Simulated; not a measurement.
# Ru2Ba2Te6Y2, r2SCAN: a self-consistent calculation at fixed positions

Program: an electronic-structure code (development build), plane waves with its own PAW datasets. The cell is disordered. It was generated, and needn't be a real material.

## Input

Lengths are in Å, energies in eV and positions fractional. Keys for the starting density, mixing and convergence are left out.

```yaml
crystal:
  lattice:
    - [7.373123, 0.245972, 0.527469]
    - [0.899383, 6.701479, 0.310566]
    - [-0.718756, 1.145657, 7.944102]
  atoms:
    - { symbol: Ru, position: [0.768441, 0.737085, 0.812777] }
    - { symbol: Ru, position: [0.186272, 0.584946, 0.874417] }
    - { symbol: Ba, position: [0.641884, 0.296852, 0.571658] }
    - { symbol: Ba, position: [0.086211, 0.853728, 0.412893] }
    - { symbol: Te, position: [0.02113, 0.032418, 0.795301] }
    - { symbol: Te, position: [0.644638, 0.800062, 0.454139] }
    - { symbol: Te, position: [0.316784, 0.374433, 0.255586] }
    - { symbol: Te, position: [0.179299, 0.354821, 0.594865] }
    - { symbol: "Y", position: [0.442816, 0.799512, 0.098936] }
    - { symbol: "Y", position: [0.879173, 0.447502, 0.180336] }
    - { symbol: Te, position: [0.787104, 0.03389, 0.07834] }
    - { symbol: Te, position: [0.391264, 0.931063, 0.697369] }
kpoints:
  mp_grid: { grid: [3, 3, 3], shift: [0.5, 0.5, 0.0] }
magnetization:
  spin_polarized: false
scf:
  occupations: { method: methfessel_paxton, width: 0.1792 }
  lower_state_search: "off"
hamiltonian:
  pseudopotentials: { kind: paw }
  xc: r2scan
basis:
  ecutwfc: 500
```

## Result

- Free energy: -73400.1973 eV per cell, -6116.6831 eV per atom (its zero depends on the PAW datasets)
- Energy extrapolated to zero smearing: -73400.1999 eV per cell
- Valence electrons: 170
- k-points at the start of the run: 14
- Spin: not polarised

Electrons near each atom are the smooth valence density's integral over a sphere (radii in Å: Ru 1.40, Ba 1.40, Te 1.40, Y 1.40). The spheres may overlap, only waves up to 11 Å⁻¹ are summed, and the values aren't ionic charges.

| Atom | Electrons |
|---|---|
| Ru 1 | 14.77 |
| Ru 2 | 14.71 |
| Ba 3 | 7.39 |
| Ba 4 | 7.40 |
| Te 5 | 14.15 |
| Te 6 | 14.18 |
| Te 7 | 14.13 |
| Te 8 | 14.17 |
| Y 9 | 8.73 |
| Y 10 | 8.69 |
| Te 11 | 14.14 |
| Te 12 | 14.22 |

Long-wave Fourier components of the smooth valence density, as its integral over the cell times exp(-iG·r), in electrons:

| h k l | d, Å | Re | Im |
|---|---|---|---|
| 0 0 1 | 7.927 | -0.83 | 19.8 |
| 1 0 0 | 7.283 | 5.10 | -5.39 |
| 0 1 0 | 6.564 | 9.10 | 18.4 |
| 0 1 1 | 5.569 | -11.1 | 23.3 |
| 1 0 -1 | 5.486 | 3.39 | -3.18 |
| 1 1 0 | 5.361 | -20.6 | 9.98 |
| 1 0 1 | 5.248 | 21.5 | 20.4 |
| 1 1 1 | 4.695 | 26.0 | 6.52 |
| 0 1 -1 | 4.662 | 15.7 | -5.93 |
| 1 -1 0 | 4.502 | 12.9 | 33.0 |
| 1 1 -1 | 4.224 | 7.32 | 13.5 |
| 1 -1 -1 | 4.195 | -15.8 | 8.46 |
| 0 0 2 | 3.964 | -14.7 | -4.72 |
| 0 1 2 | 3.699 | -25.2 | -1.21 |

This state isn't known to be the ground state.
